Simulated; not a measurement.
# In5CoHo, PBE: a self-consistent calculation at fixed positions

Program: an electronic-structure code (development build), plane waves with its own PAW datasets. The cell is strained, with displaced atoms. It was generated, and needn't be a real material.

## Input

Lengths are in Å, energies in eV and positions fractional. Keys for the starting density, mixing and convergence are left out.

```yaml
crystal:
  lattice:
    - [4.379522, 0.019438, 0.026885]
    - [0.019438, 4.449033, 0.084536]
    - [0.043818, 0.137782, 6.980569]
  atoms:
    - { symbol: In, position: [0.002828, 0.479493, 0.304276] }
    - { symbol: In, position: [0.507175, 0.997513, 0.311186] }
    - { symbol: In, position: [0.994244, 0.489222, 0.694687] }
    - { symbol: In, position: [0.49565, 0.995446, 0.683123] }
    - { symbol: Co, position: [0.995128, 0.001441, 0.492601] }
    - { symbol: In, position: [0.498776, 0.504863, 0.999079] }
    - { symbol: Ho, position: [0.011056, 0.001538, 0.003558] }
kpoints:
  mp_grid: { grid: [4, 4, 3], shift: [0.5, 0.5, 0.5] }
magnetization:
  spin_polarized: false
scf:
  occupations: { method: fermi_dirac, width: 0.1009 }
  lower_state_search: "off"
hamiltonian:
  pseudopotentials: { kind: paw }
  xc: pbe
basis:
  ecutwfc: 420
```

## Result

- Free energy: -44433.0067 eV per cell, -6347.5724 eV per atom (its zero depends on the PAW datasets)
- Energy extrapolated to zero smearing: -44432.6487 eV per cell
- Valence electrons: 103
- k-points at the start of the run: 24
- Spin: not polarised

Electrons near each atom are the smooth valence density's integral over a sphere (radii in Å: In 1.40, Co 1.39, Ho 1.40). The spheres may overlap, only waves up to 11 Å⁻¹ are summed, and the values aren't ionic charges.

| Atom | Electrons |
|---|---|
| In 1 | 11.73 |
| In 2 | 11.78 |
| In 3 | 11.69 |
| In 4 | 11.74 |
| Co 5 | 17.05 |
| In 6 | 11.65 |
| Ho 7 | 19.15 |

Long-wave Fourier components of the smooth valence density, as its integral over the cell times exp(-iG·r), in electrons:

| h k l | d, Å | Re | Im |
|---|---|---|---|
| 0 0 1 | 6.976 | -2.22 | -1.30 |
| 0 1 0 | 4.446 | 21.9 | -1.50 |
| 1 0 0 | 4.379 | 21.6 | -0.43 |
| 0 1 1 | 3.817 | -9.16 | -0.54 |
| 1 0 1 | 3.729 | -6.38 | -2.65 |
| 1 0 -1 | 3.689 | -6.64 | -0.73 |
| 0 1 -1 | 3.686 | -7.80 | 1.89 |
| 0 0 2 | 3.488 | 12.1 | 0.18 |
| 1 1 0 | 3.133 | 3.36 | -2.91 |
| 1 -1 0 | 3.107 | 3.39 | 1.86 |
| 1 1 1 | 2.897 | 19.2 | -1.58 |
| 1 -1 -1 | 2.858 | 17.3 | -0.81 |
| 1 1 -1 | 2.821 | 17.7 | -0.15 |
| 1 -1 1 | 2.819 | 19.4 | -2.38 |

This state isn't known to be the ground state.
